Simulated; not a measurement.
# NdHo, PBE: a self-consistent calculation at fixed positions

Program: an electronic-structure code (development build), plane waves with its own PAW datasets. The cell is a known structure type with other elements put in, then strained and with its atoms displaced. It was generated, and needn't be a real material.

## Input

Lengths are in Å, energies in eV and positions fractional. Keys for the starting density, mixing and convergence are left out.

```yaml
crystal:
  lattice:
    - [0.052732, 3.144189, 3.229228]
    - [3.100247, 0.098863, 3.183097]
    - [3.121344, 3.119156, 0.077765]
  atoms:
    - { symbol: Nd, position: [0.01437, 0.947235, 0.013836] }
    - { symbol: Ho, position: [0.486844, 0.487764, 0.515597] }
kpoints:
  mp_grid: { grid: [5, 5, 5], shift: [0.0, 0.5, 0.0] }
magnetization:
  spin_polarized: false
scf:
  occupations: { method: fermi_dirac }
  lower_state_search: "off"
hamiltonian:
  pseudopotentials: { kind: paw }
  xc: pbe
basis:
  ecutwfc: 420
```

## Result

- Free energy: -18645.5507 eV per cell, -9322.7754 eV per atom (its zero depends on the PAW datasets)
- Energy extrapolated to zero smearing: -18645.0389 eV per cell
- Valence electrons: 35
- k-points at the start of the run: 63
- Spin: not polarised

Electrons near each atom are the smooth valence density's integral over a sphere (radii in Å: Nd 1.40, Ho 1.40). The spheres may overlap, only waves up to 11 Å⁻¹ are summed, and the values aren't ionic charges.

| Atom | Electrons |
|---|---|
| Nd 1 | 11.71 |
| Ho 2 | 19.14 |

Long-wave Fourier components of the smooth valence density, as its integral over the cell times exp(-iG·r), in electrons:

| h k l | d, Å | Re | Im |
|---|---|---|---|
| 1 1 1 | 3.680 | -7.24 | 0.32 |
| 1 0 0 | 3.597 | -7.14 | -2.00 |
| 0 0 1 | 3.561 | -7.12 | 0.79 |
| 0 1 0 | 3.527 | -7.55 | 1.43 |
| 1 1 0 | 3.165 | 20.6 | 3.88 |
| 0 1 1 | 3.084 | 20.2 | 1.33 |
| 1 0 1 | 3.080 | 20.3 | -1.39 |
| 2 1 1 | 2.252 | 14.8 | 1.81 |
| 1 2 1 | 2.219 | 14.1 | 3.37 |
| 1 1 2 | 2.205 | 14.5 | -0.11 |
| 1 0 -1 | 2.199 | 14.3 | 1.88 |
| 0 1 -1 | 2.165 | 13.7 | 3.38 |
| 1 -1 0 | 2.154 | 13.8 | -1.51 |
| 2 2 1 | 1.930 | -6.14 | -0.85 |

This state isn't known to be the ground state.
